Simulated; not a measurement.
# NdO6PtC2H3, r2SCAN: a self-consistent calculation at fixed positions

Program: an electronic-structure code (development build), plane waves with its own PAW datasets. The cell is a crystal's, with a point defect. It was generated, and needn't be a real material.

## Input

Lengths are in Å, energies in eV and positions fractional. Keys for the starting density, mixing and convergence are left out.

```yaml
crystal:
  lattice:
    - [5.449502, 2.9619, 1.439254]
    - [-5.516187, 3.137081, 1.304551]
    - [0.118368, -6.15809, 1.505323]
  atoms:
    - { symbol: Nd, position: [0.798194, 0.801155, 0.801456] }
    - { symbol: O, position: [0.21031, 0.209136, 0.466372] }
    - { symbol: O, position: [0.457343, 0.209179, 0.20891] }
    - { symbol: O, position: [0.218104, 0.468486, 0.214307] }
    - { symbol: O, position: [0.908683, 0.508289, 0.909252] }
    - { symbol: O, position: [0.917784, 0.91405, 0.511306] }
    - { symbol: O, position: [0.518338, 0.920262, 0.919146] }
    - { symbol: Pt, position: [0.190059, 0.648272, 0.187535] }
    - { symbol: C, position: [0.191925, 0.189735, 0.650025] }
    - { symbol: C, position: [0.641706, 0.182517, 0.181999] }
    - { symbol: H, position: [0.416264, 0.930314, 0.416664] }
    - { symbol: H, position: [0.422333, 0.419279, 0.937958] }
    - { symbol: H, position: [0.931881, 0.413051, 0.415648] }
kpoints:
  mp_grid: { grid: [5, 5, 5], shift: [0.5, 0.0, 0.5] }
magnetization:
  spin_polarized: false
scf:
  occupations: { method: fermi_dirac, width: 0.021 }
  lower_state_search: standard
hamiltonian:
  pseudopotentials: { kind: paw }
  xc: r2scan
total_charge: -2
basis:
  ecutwfc: 500
```

## Result

- Free energy: -23794.5113 eV per cell, -1830.3470 eV per atom (its zero depends on the PAW datasets)
- Energy extrapolated to zero smearing: -23794.4942 eV per cell
- Valence electrons: 81
- k-points at the start of the run: 63
- Spin: not polarised

Electrons near each atom are the smooth valence density's integral over a sphere (radii in Å: Nd 1.40, O 0.95, Pt 1.40, C 1.06, H 0.66). The spheres may overlap, only waves up to 11 Å⁻¹ are summed, and the values aren't ionic charges.

| Atom | Electrons |
|---|---|
| Nd 1 | 11.69 |
| O 2 | 6.03 |
| O 3 | 5.95 |
| O 4 | 7.21 |
| O 5 | 7.03 |
| O 6 | 6.02 |
| O 7 | 6.03 |
| Pt 8 | 22.55 |
| C 9 | 5.60 |
| C 10 | 5.43 |
| H 11 | 1.73 |
| H 12 | 0.85 |
| H 13 | 0.85 |

Long-wave Fourier components of the smooth valence density, as its integral over the cell times exp(-iG·r), in electrons:

| h k l | d, Å | Re | Im |
|---|---|---|---|
| 1 -1 0 | 5.479 | -2.50 | 3.00 |
| 0 1 -1 | 5.427 | -3.01 | -2.85 |
| 1 0 -1 | 5.281 | 20.2 | 0.06 |
| 0 0 1 | 3.897 | 7.53 | -9.97 |
| 1 0 0 | 3.871 | 6.73 | -10.1 |
| 0 1 0 | 3.831 | -2.11 | 7.64 |
| 1 -1 1 | 3.230 | -15.5 | 18.5 |
| 1 -2 1 | 3.184 | 1.20 | -5.56 |
| 1 -1 -1 | 3.124 | -19.8 | -15.9 |
| 2 -1 -1 | 3.095 | -15.1 | 4.13 |
| 1 1 -1 | 3.078 | -19.6 | 16.4 |
| 1 1 -2 | 3.067 | -15.0 | -3.42 |
| 0 1 -2 | 2.758 | 12.1 | -8.93 |
| 2 -1 0 | 2.753 | 11.6 | 8.45 |

This state isn't known to be the ground state.
